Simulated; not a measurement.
# N2Au6Bi2YIO4, r2SCAN: a self-consistent calculation at fixed positions

Program: an electronic-structure code (development build), plane waves with its own PAW datasets. The cell is a stack of two films. It was generated, and needn't be a real material.

## Input

Lengths are in Å, energies in eV and positions fractional. Keys for the starting density, mixing and convergence are left out.

```yaml
crystal:
  lattice:
    - [4.109287, -0.013391, -0.027215]
    - [-0.013391, 4.024995, 0.021018]
    - [-0.127684, 0.098609, 19.157175]
  atoms:
    - { symbol: "N", position: [0.332888, 0.11304, 0.18081] }
    - { symbol: "N", position: [0.325396, 0.077534, 0.416333] }
    - { symbol: Au, position: [0.360723, 0.09282, 0.065427] }
    - { symbol: Au, position: [0.316534, 0.074365, 0.302664] }
    - { symbol: Au, position: [0.833639, 0.078634, 0.180266] }
    - { symbol: Au, position: [0.798756, 0.070018, 0.416109] }
    - { symbol: Au, position: [0.330853, 0.584435, 0.177539] }
    - { symbol: Au, position: [0.279784, 0.576966, 0.417451] }
    - { symbol: Bi, position: [0.347593, 0.384982, 0.670861] }
    - { symbol: Bi, position: [0.314514, 0.348919, 0.917462] }
    - { symbol: "Y", position: [0.844146, 0.872243, 0.797723] }
    - { symbol: I, position: [0.854911, 0.905056, 0.568659] }
    - { symbol: O, position: [0.316359, 0.887556, 0.736057] }
    - { symbol: O, position: [0.849975, 0.360498, 0.732754] }
    - { symbol: O, position: [0.351986, 0.939666, 0.861465] }
    - { symbol: O, position: [0.842811, 0.379665, 0.852968] }
kpoints:
  mp_grid: { grid: [5, 5, 1], shift: [0.0, 0.0, 0.0] }
magnetization:
  spin_polarized: false
scf:
  occupations: { method: fermi_dirac, width: 0.0466 }
  lower_state_search: "off"
hamiltonian:
  pseudopotentials: { kind: paw }
  xc: r2scan
total_charge: 1
basis:
  ecutwfc: 500
```

## Result

- Free energy: -118240.7250 eV per cell, -7390.0453 eV per atom (its zero depends on the PAW datasets)
- Energy extrapolated to zero smearing: -118240.7047 eV per cell
- Valence electrons: 205
- k-points at the start of the run: 13
- Spin: not polarised

Electrons near each atom are the smooth valence density's integral over a sphere (radii in Å: N 1.02, Au 1.40, Bi 1.40, Y 1.40, I 1.40, O 0.95). The spheres may overlap, only waves up to 11 Å⁻¹ are summed, and the values aren't ionic charges.

| Atom | Electrons |
|---|---|
| N 1 | 5.10 |
| N 2 | 5.04 |
| Au 3 | 17.72 |
| Au 4 | 17.74 |
| Au 5 | 18.01 |
| Au 6 | 18.02 |
| Au 7 | 18.16 |
| Au 8 | 18.05 |
| Bi 9 | 12.50 |
| Bi 10 | 12.75 |
| Y 11 | 8.92 |
| I 12 | 15.05 |
| O 13 | 5.64 |
| O 14 | 5.64 |
| O 15 | 5.72 |
| O 16 | 5.64 |

Long-wave Fourier components of the smooth valence density, as its integral over the cell times exp(-iG·r), in electrons:

| h k l | d, Å | Re | Im |
|---|---|---|---|
| 0 0 1 | 19.155 | -7.44 | -26.0 |
| 0 0 2 | 9.578 | -19.7 | 4.31 |
| 0 0 3 | 6.385 | -22.8 | -21.8 |
| 0 0 4 | 4.789 | -31.0 | 32.8 |
| 1 0 0 | 4.109 | -14.5 | -34.0 |
| 1 0 -1 | 4.029 | 5.08 | -27.0 |
| 0 1 0 | 4.025 | 35.0 | -22.7 |
| 1 0 1 | 4.007 | -33.3 | -4.10 |
| 0 1 1 | 3.947 | -11.4 | -35.0 |
| 0 1 -1 | 3.931 | 3.92 | 6.51 |
| 0 0 5 | 3.831 | 24.1 | -0.66 |
| 1 0 -2 | 3.794 | -4.68 | 2.31 |
| 1 0 2 | 3.758 | 6.17 | 5.52 |
| 0 1 2 | 3.724 | 3.64 | -0.58 |

This state isn't known to be the ground state.
